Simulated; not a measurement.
# Fe2O2ClBr, LDA: a self-consistent calculation at fixed positions

Program: an electronic-structure code (development build), plane waves with its own PAW datasets. The cell is a crystal's, with a point defect. It was generated, and needn't be a real material.

## Input

Lengths are in Å, energies in eV and positions fractional. Keys for the starting density, mixing and convergence are left out.

```yaml
crystal:
  lattice:
    - [3.783206, -0.018459, -0.0228]
    - [-0.016244, 3.2758, 0.001549]
    - [-0.046511, 0.003592, 7.68173]
  atoms:
    - { symbol: Fe, position: [0.985598, 0.516715, 0.085693], spin: 4, spin_axis: [1.0, 0.0, 0.0] }
    - { symbol: Fe, position: [0.49172, 0.090318, 0.900715], spin: 4, spin_axis: [-0.5, 0.86602, 0.0] }
    - { symbol: O, position: [0.006123, 0.965788, 0.919393] }
    - { symbol: O, position: [0.46262, 0.55016, 0.087662] }
    - { symbol: Cl, position: [0.033869, 0.980039, 0.320266] }
    - { symbol: Br, position: [0.536766, 0.48425, 0.680156] }
kpoints:
  mp_grid: { grid: [5, 6, 3], shift: [0.5, 0.5, 0.5] }
magnetization:
  noncollinear: true
  spin_orbit: false
scf:
  occupations: { method: fermi_dirac }
hamiltonian:
  pseudopotentials: { kind: paw }
  xc: lda
basis:
  ecutwfc: 420
```

## Result

- Free energy: -13687.3671 eV per cell, -2281.2279 eV per atom (its zero depends on the PAW datasets)
- Energy extrapolated to zero smearing: -13687.2673 eV per cell
- Valence electrons: 58
- k-points at the start of the run: 45
- Spin: spinor wavefunctions
- Total spin moment of the cell: about (4.2, 5.2, 0.0) μB

Electrons near each atom are the smooth valence density's integral over a sphere (radii in Å: Fe 1.40, O 0.95, Cl 1.28, Br 1.40). The spheres may overlap, only waves up to 11 Å⁻¹ are summed, and the values aren't ionic charges. The spin moments are the program's own, under a smooth weight round each atom that overlaps its neighbours', so an atom can show some of a neighbour's spin and they needn't add up to the total.

| Atom | Electrons | Spin moment (x, y, z), μB |
|---|---|---|
| Fe 1 | 16.17 | 1.84, 2.27, 0.00 |
| Fe 2 | 16.20 | 1.61, 2.03, 0.00 |
| O 3 | 5.65 | 0.40, 0.49, 0.00 |
| O 4 | 5.64 | 0.41, 0.51, 0.00 |
| Cl 5 | 6.14 | 0.09, 0.12, 0.00 |
| Br 6 | 6.19 | 0.12, 0.15, 0.00 |

Long-wave Fourier components of the smooth valence density, as its integral over the cell times exp(-iG·r), in electrons:

| h k l | d, Å | Re | Im |
|---|---|---|---|
| 0 0 1 | 7.681 | 29.6 | 0.63 |
| 0 0 2 | 3.841 | 9.28 | 1.20 |
| 1 0 0 | 3.783 | 0.61 | -0.92 |
| 1 0 -1 | 3.410 | 1.49 | 14.4 |
| 1 0 1 | 3.377 | -0.60 | -15.6 |
| 0 1 0 | 3.276 | -1.03 | -2.56 |
| 0 1 1 | 3.014 | 3.10 | 7.87 |
| 0 1 -1 | 3.012 | -7.12 | -11.9 |
| 1 0 -2 | 2.712 | 0.18 | 8.37 |
| 1 0 2 | 2.679 | 3.09 | -8.73 |
| 0 0 3 | 2.560 | 0.88 | -0.29 |
| 0 1 2 | 2.493 | 3.89 | 26.2 |
| 0 1 -2 | 2.491 | -8.21 | -26.9 |
| 1 -1 0 | 2.488 | -6.96 | -8.24 |

This state isn't known to be the ground state.
